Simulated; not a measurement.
# NiO3Y, PBE +U: a self-consistent calculation at fixed positions

Program: an electronic-structure code (development build), plane waves with its own PAW datasets. The cell is a known structure type with other elements put in, at an estimated volume. It was generated, and needn't be a real material.

## Input

Lengths are in Å, energies in eV and positions fractional. Keys for the starting density, mixing and convergence are left out.

```yaml
crystal:
  lattice:
    - [3.86759659, 0.0, 0.0]
    - [0.0, 3.86759659, 0.0]
    - [0.0, 0.0, 3.86759659]
  atoms:
    - { symbol: Ni, position: [0.0, 0.0, 0.0], spin: 3.0 }
    - { symbol: O, position: [0.5, 0.0, 0.0] }
    - { symbol: O, position: [0.0, 0.5, 0.0] }
    - { symbol: O, position: [0.0, 0.0, 0.5] }
    - { symbol: "Y", position: [0.5, 0.5, 0.5] }
kpoints:
  mp_grid: { grid: [5, 5, 5], shift: [0.5, 0.5, 0.5] }
magnetization:
  spin_polarized: true
scf:
  occupations: { method: fermi_dirac }
hamiltonian:
  pseudopotentials: { kind: paw }
  xc: pbe
  hubbard:
    projectors: all-electron-ortho-atomic
    sites: [{ species: Ni, l: d, u_eff: 5.88 }]
basis:
  ecutwfc: 420
```

## Result

- Free energy: -11390.7124 eV per cell, -2278.1425 eV per atom (its zero depends on the PAW datasets)
- Energy extrapolated to zero smearing: -11390.7004 eV per cell
- Valence electrons: 47
- k-points at the start of the run: 10
- Spin: collinear
- Total spin moment of the cell: about 1.0 μB

Electrons near each atom are the smooth valence density's integral over a sphere (radii in Å: Ni 1.38, O 0.95, Y 1.40). The spheres may overlap, only waves up to 11 Å⁻¹ are summed, and the values aren't ionic charges. The spin moments are the program's own, from other spheres that don't overlap.

| Atom | Electrons | Spin moment, μB |
|---|---|---|
| Ni 1 | 18.51 | 1.28 |
| O 2 | 5.65 | -0.11 |
| O 3 | 5.65 | -0.11 |
| O 4 | 5.65 | -0.11 |
| Y 5 | 8.48 | 0.01 |

Eigenvalues of the Hubbard occupation matrices (spin up; spin down):

- Ni 1 3d: 0.88 0.88 1.00 1.00 1.00; 0.22 0.22 1.00 1.00 1.00

Long-wave Fourier components of the smooth valence density, as the integral over the cell of the density times exp(-iG·r), in electrons:

| h k l | d, Å | Re | Im |
|---|---|---|---|
| 0 0 1 | 3.868 | 13.3 | 0.00 |
| 0 1 0 | 3.868 | 13.3 | 0.00 |
| 1 0 0 | 3.868 | 13.3 | 0.00 |
| 0 1 1 | 2.735 | 13.2 | 0.00 |
| 0 1 -1 | 2.735 | 13.2 | 0.00 |
| 1 0 1 | 2.735 | 13.2 | 0.00 |
| 1 0 -1 | 2.735 | 13.2 | 0.00 |
| 1 1 0 | 2.735 | 13.2 | 0.00 |
| 1 -1 0 | 2.735 | 13.2 | 0.00 |
| 1 1 1 | 2.233 | -2.52 | 0.00 |
| 1 1 -1 | 2.233 | -2.52 | 0.00 |
| 1 -1 1 | 2.233 | -2.52 | 0.00 |
| 1 -1 -1 | 2.233 | -2.52 | 0.00 |
| 0 0 2 | 1.934 | 21.3 | 0.00 |

This state isn't known to be the ground state.
